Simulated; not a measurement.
# Fe2Cl2O2, PBE +U: a self-consistent calculation at fixed positions

Program: an electronic-structure code (development build), plane waves with its own PAW datasets. The cell matches entry 1010645 of the Crystallography Open Database, at 1.044 times its volume per atom.

## Input

Lengths are in Å, energies in eV and positions fractional. Keys for the starting density, mixing and convergence are left out.

```yaml
crystal:
  lattice:
    - [3.80481966, 0.0, 0.0]
    - [0.0, 7.76183212, 0.0]
    - [0.0, 0.0, 3.3482413]
  atoms:
    - { symbol: Fe, position: [0.0, 0.097, 0.5], spin: 4.0 }
    - { symbol: Fe, position: [0.5, 0.903, 0.0], spin: -4.0 }
    - { symbol: Cl, position: [0.0, 0.305, 0.0] }
    - { symbol: Cl, position: [0.5, 0.695, 0.5] }
    - { symbol: O, position: [0.0, 0.917, 0.0] }
    - { symbol: O, position: [0.5, 0.083, 0.5] }
kpoints:
  mp_grid: { grid: [5, 3, 5], shift: [0.0, 0.0, 0.5] }
magnetization:
  spin_polarized: true
scf:
  occupations: { method: fermi_dirac }
hamiltonian:
  pseudopotentials: { kind: paw }
  xc: pbe
  hubbard:
    projectors: all-electron-ortho-atomic
    sites: [{ species: Fe, l: d, u_eff: 1.49 }]
basis:
  ecutwfc: 420
```

## Result

- Free energy: -12253.6626 eV per cell, -2042.2771 eV per atom (its zero depends on the PAW datasets)
- Energy extrapolated to zero smearing: -12253.6048 eV per cell
- Valence electrons: 58
- k-points at the start of the run: 18
- Spin: collinear
- Total spin moment of the cell: about 0.0 μB

Electrons near each atom are the smooth valence density's integral over a sphere (radii in Å: Fe 1.40, Cl 1.28, O 0.95). The spheres may overlap, only waves up to 11 Å⁻¹ are summed, and the values aren't ionic charges. The spin moments are the program's own, from other spheres that don't overlap.

| Atom | Electrons | Spin moment, μB |
|---|---|---|
| Fe 1 | 15.84 | 3.48 |
| Fe 2 | 15.84 | -3.49 |
| Cl 3 | 6.25 | 0.21 |
| Cl 4 | 6.25 | -0.21 |
| O 5 | 5.70 | -0.07 |
| O 6 | 5.70 | 0.07 |

Long-wave Fourier components of the smooth valence density, as its integral over the cell times exp(-iG·r), in electrons:

| h k l | d, Å | Re | Im |
|---|---|---|---|
| 0 1 0 | 7.762 | 30.1 | 0.00 |
| 0 2 0 | 3.881 | 6.53 | 0.00 |
| 1 1 0 | 3.416 | 0.00 | -16.6 |
| 1 -1 0 | 3.416 | 0.00 | 16.6 |
| 0 1 1 | 3.074 | 0.00 | 10.6 |
| 0 1 -1 | 3.074 | 0.00 | 10.6 |
| 1 2 0 | 2.717 | 0.00 | -9.02 |
| 1 -2 0 | 2.717 | 0.00 | 9.02 |
| 0 3 0 | 2.587 | -0.56 | 0.00 |
| 0 2 1 | 2.535 | 0.00 | 29.1 |
| 0 2 -1 | 2.535 | 0.00 | 29.1 |
| 1 0 1 | 2.514 | -7.10 | 0.00 |
| 1 0 -1 | 2.514 | -7.10 | 0.00 |
| 1 1 1 | 2.391 | -11.0 | 0.00 |

This state isn't known to be the ground state.
